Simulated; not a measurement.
# Cu2Ce2Sn2, PBE +U: a self-consistent calculation at fixed positions

Program: an electronic-structure code (development build), plane waves with its own PAW datasets. The cell is strained, with displaced atoms. It was generated, and needn't be a real material.

## Input

Lengths are in Å, energies in eV and positions fractional. Keys for the starting density, mixing and convergence are left out.

```yaml
crystal:
  lattice:
    - [2.363159, 3.920206, -0.026629]
    - [-2.385898, 3.933334, 0.058763]
    - [-0.146543, 0.031839, 7.304282]
  atoms:
    - { symbol: Cu, position: [0.320186, 0.315729, 0.227731], spin: 1.0 }
    - { symbol: Cu, position: [0.65469, 0.65698, 0.745271], spin: 1.0 }
    - { symbol: Ce, position: [0.994895, 0.02364, 0.989008], spin: 1.0 }
    - { symbol: Ce, position: [0.973366, 0.005452, 0.499454], spin: 1.0 }
    - { symbol: Sn, position: [0.346739, 0.319282, 0.738846], spin: 0.0 }
    - { symbol: Sn, position: [0.693826, 0.662461, 0.266557], spin: 0.0 }
kpoints:
  mp_grid: { grid: [5, 5, 3], shift: [0.0, 0.5, 0.0] }
magnetization:
  spin_polarized: true
scf:
  occupations: { method: fermi_dirac, width: 0.0946 }
hamiltonian:
  pseudopotentials: { kind: paw }
  xc: pbe
  hubbard:
    projectors: all-electron-ortho-atomic
    sites:
      - { species: Ce, l: f, u_eff: 5.72 }
      - { species: Cu, l: d, u_eff: 3.08 }
basis:
  ecutwfc: 420
```

## Result

- Free energy: -38450.3809 eV per cell, -6408.3968 eV per atom (its zero depends on the PAW datasets)
- Energy extrapolated to zero smearing: -38450.3411 eV per cell
- Valence electrons: 90
- k-points at the start of the run: 38
- Spin: collinear
- Total spin moment of the cell: about 2.3 μB

Electrons near each atom are the smooth valence density's integral over a sphere (radii in Å: Cu 1.40, Ce 1.40, Sn 1.40). The spheres may overlap, only waves up to 11 Å⁻¹ are summed, and the values aren't ionic charges. The spin moments are the program's own, from other spheres that don't overlap.

| Atom | Electrons | Spin moment, μB |
|---|---|---|
| Cu 1 | 18.51 | 0.01 |
| Cu 2 | 18.55 | 0.01 |
| Ce 3 | 9.33 | 1.03 |
| Ce 4 | 9.39 | 1.02 |
| Sn 5 | 12.50 | -0.01 |
| Sn 6 | 12.45 | -0.01 |

Long-wave Fourier components of the smooth valence density, as its integral over the cell times exp(-iG·r), in electrons:

| h k l | d, Å | Re | Im |
|---|---|---|---|
| 0 0 1 | 7.300 | -0.24 | 0.85 |
| 0 1 0 | 4.072 | -11.6 | -3.17 |
| 1 0 0 | 4.052 | -11.9 | 1.29 |
| 1 1 0 | 3.927 | -14.9 | -1.88 |
| 0 0 2 | 3.650 | -37.6 | -3.77 |
| 0 1 1 | 3.613 | -10.6 | -4.43 |
| 1 0 -1 | 3.586 | 10.6 | 0.39 |
| 0 1 -1 | 3.502 | 10.9 | -2.15 |
| 1 0 1 | 3.502 | -10.5 | -7.41 |
| 1 1 1 | 3.470 | 10.5 | 6.50 |
| 1 1 -1 | 3.446 | -11.2 | -4.77 |
| 0 1 2 | 2.769 | 22.9 | 2.67 |
| 1 0 -2 | 2.751 | 33.2 | -2.15 |
| 1 1 2 | 2.685 | 33.5 | 5.08 |

This state isn't known to be the ground state. An open f shell has many self-consistent states, and a run often ends in a higher one.
